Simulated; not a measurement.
# Na2Ge2F8, a composed functional: a self-consistent calculation at fixed positions

Program: an electronic-structure code (development build), plane waves with its own PAW datasets. The cell is a known structure type with other elements put in, at an estimated volume. It was generated, and needn't be a real material.

## Input

Lengths are in Å, energies in eV and positions fractional. Keys for the starting density, mixing and convergence are left out.

```yaml
crystal:
  lattice:
    - [3.62038, 3.315946, 0.0]
    - [3.62038, -3.315946, 0.0]
    - [0.0, 0.0, -7.19289]
  atoms:
    - { symbol: Na, position: [0.6552, 0.3448, 0.75] }
    - { symbol: Na, position: [0.3448, 0.6552, 0.25] }
    - { symbol: Ge, position: [0.1608, 0.8392, 0.75] }
    - { symbol: Ge, position: [0.8392, 0.1608, 0.25] }
    - { symbol: F, position: [0.292, 0.708, 0.9154] }
    - { symbol: F, position: [0.708, 0.292, 0.4154] }
    - { symbol: F, position: [0.708, 0.292, 0.0846] }
    - { symbol: F, position: [0.292, 0.708, 0.5846] }
    - { symbol: F, position: [0.1956, 0.1332, 0.75] }
    - { symbol: F, position: [0.8044, 0.8668, 0.25] }
    - { symbol: F, position: [0.1332, 0.1956, 0.25] }
    - { symbol: F, position: [0.8668, 0.8044, 0.75] }
kpoints:
  mp_grid: { grid: [4, 4, 3], shift: [0.5, 0.5, 0.0] }
magnetization:
  spin_polarized: false
scf:
  occupations: { method: fermi_dirac }
  lower_state_search: "off"
hamiltonian:
  pseudopotentials: { kind: paw }
  xc:
    exchange: { pbe: { weight: 1.0, kappa: 0.454, mu: 0.2559 } }
    correlation: { pbe: { weight: 1.0, beta: 0.0524 } }
basis:
  ecutwfc: 420
```

## Result

- Free energy: -18048.6585 eV per cell, -1504.0549 eV per atom (its zero depends on the PAW datasets)
- Energy extrapolated to zero smearing: -18048.6437 eV per cell
- Valence electrons: 102
- k-points at the start of the run: 12
- Spin: not polarised

Electrons near each atom are the smooth valence density's integral over a sphere (radii in Å: Na 1.40, Ge 1.40, F 0.96). The spheres may overlap, only waves up to 11 Å⁻¹ are summed, and the values aren't ionic charges.

| Atom | Electrons |
|---|---|
| Na 1 | 8.27 |
| Na 2 | 8.27 |
| Ge 3 | 21.12 |
| Ge 4 | 21.12 |
| F 5 | 7.03 |
| F 6 | 7.03 |
| F 7 | 7.03 |
| F 8 | 7.03 |
| F 9 | 7.03 |
| F 10 | 7.03 |
| F 11 | 7.03 |
| F 12 | 7.03 |

Long-wave Fourier components of the smooth valence density, as its integral over the cell times exp(-iG·r), in electrons:

| h k l | d, Å | Re | Im |
|---|---|---|---|
| 0 1 0 | 4.891 | 9.82 | 0.00 |
| 1 0 0 | 4.891 | 9.82 | 0.00 |
| 0 1 1 | 4.044 | -20.5 | 0.00 |
| 0 1 -1 | 4.044 | 20.5 | 0.00 |
| 1 0 1 | 4.044 | 20.5 | 0.00 |
| 1 0 -1 | 4.044 | -20.5 | 0.00 |
| 1 1 0 | 3.620 | 47.2 | 0.00 |
| 0 0 2 | 3.596 | -46.8 | 0.00 |
| 1 -1 0 | 3.316 | -12.4 | 0.00 |
| 1 -1 1 | 3.011 | 32.2 | 0.00 |
| 1 -1 -1 | 3.011 | -32.2 | 0.00 |
| 0 1 2 | 2.897 | -16.1 | 0.00 |
| 0 1 -2 | 2.897 | -16.1 | 0.00 |
| 1 0 2 | 2.897 | -16.1 | 0.00 |

This state isn't known to be the ground state.
